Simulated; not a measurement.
# Zn10La5, r2SCAN: a self-consistent calculation at fixed positions

Program: an electronic-structure code (development build), plane waves with its own PAW datasets. The cell is a slab in vacuum. It was generated, and needn't be a real material.

## Input

Lengths are in Å, energies in eV and positions fractional. Keys for the starting density, mixing and convergence are left out.

```yaml
crystal:
  lattice:
    - [4.610399, 0.0, 0.0]
    - [-0.03371, 3.786, 0.0]
    - [0.0, 0.0, 35.3353095]
  atoms:
    - { symbol: Zn, position: [0.387111, 0.51991, 0.27204002] }
    - { symbol: Zn, position: [0.857127, 0.464211, 0.38545278] }
    - { symbol: Zn, position: [0.406957, 0.440069, 0.4981761] }
    - { symbol: Zn, position: [0.880474, 0.406039, 0.60700872] }
    - { symbol: Zn, position: [0.401441, 0.465718, 0.72212473] }
    - { symbol: Zn, position: [0.915917, 0.537791, 0.31244486] }
    - { symbol: Zn, position: [0.404132, 0.551677, 0.42222234] }
    - { symbol: Zn, position: [0.886914, 0.487853, 0.53147882] }
    - { symbol: Zn, position: [0.394251, 0.544348, 0.64782566] }
    - { symbol: Zn, position: [0.904955, 0.456362, 0.75944742] }
    - { symbol: La, position: [0.948876, 0.981729, 0.24055258] }
    - { symbol: La, position: [0.431101, 0.035842, 0.34385552] }
    - { symbol: La, position: [0.913261, 0.983736, 0.45899738] }
    - { symbol: La, position: [0.410636, 0.007925, 0.57849453] }
    - { symbol: La, position: [0.90058, 0.034213, 0.6865053] }
kpoints:
  mp_grid: { grid: [4, 5, 1], shift: [0.5, 0.5, 0.0] }
magnetization:
  spin_polarized: false
scf:
  occupations: { method: fermi_dirac, width: 0.0582 }
  lower_state_search: "off"
hamiltonian:
  pseudopotentials: { kind: paw }
  xc: r2scan
efield:
  axis: 3
  dipole_correction: true
basis:
  ecutwfc: 500
```

## Result

- Free energy: -64582.0648 eV per cell, -4305.4710 eV per atom (its zero depends on the PAW datasets)
- Energy extrapolated to zero smearing: -64581.9745 eV per cell
- Valence electrons: 175
- k-points at the start of the run: 10
- Spin: not polarised

Electrons near each atom are the smooth valence density's integral over a sphere (radii in Å: Zn 1.40, La 1.40). The spheres may overlap, only waves up to 11 Å⁻¹ are summed, and the values aren't ionic charges.

| Atom | Electrons |
|---|---|
| Zn 1 | 11.31 |
| Zn 2 | 11.33 |
| Zn 3 | 11.28 |
| Zn 4 | 11.33 |
| Zn 5 | 11.20 |
| Zn 6 | 11.37 |
| Zn 7 | 11.28 |
| Zn 8 | 11.28 |
| Zn 9 | 11.28 |
| Zn 10 | 10.99 |
| La 11 | 8.18 |
| La 12 | 8.20 |
| La 13 | 8.21 |
| La 14 | 8.19 |
| La 15 | 8.20 |

Long-wave Fourier components of the smooth valence density, as its integral over the cell times exp(-iG·r), in electrons:

| h k l | d, Å | Re | Im |
|---|---|---|---|
| 0 0 1 | 35.335 | -97.2 | -0.96 |
| 0 0 2 | 17.668 | -19.3 | 0.69 |
| 0 0 3 | 11.778 | 28.7 | 0.34 |
| 0 0 4 | 8.834 | 17.3 | -1.21 |
| 0 0 5 | 7.067 | -12.7 | -0.20 |
| 0 0 6 | 5.889 | -15.7 | 3.75 |
| 0 0 7 | 5.048 | 4.67 | -2.50 |
| 1 0 0 | 4.610 | 3.37 | 5.22 |
| 1 0 1 | 4.572 | 2.08 | -4.29 |
| 1 0 -1 | 4.572 | 4.32 | -2.21 |
| 1 0 2 | 4.461 | -9.51 | 3.61 |
| 1 0 -2 | 4.461 | -3.04 | -0.20 |
| 0 0 8 | 4.417 | 18.6 | -6.36 |
| 1 0 3 | 4.293 | -1.47 | 1.59 |

This state isn't known to be the ground state.
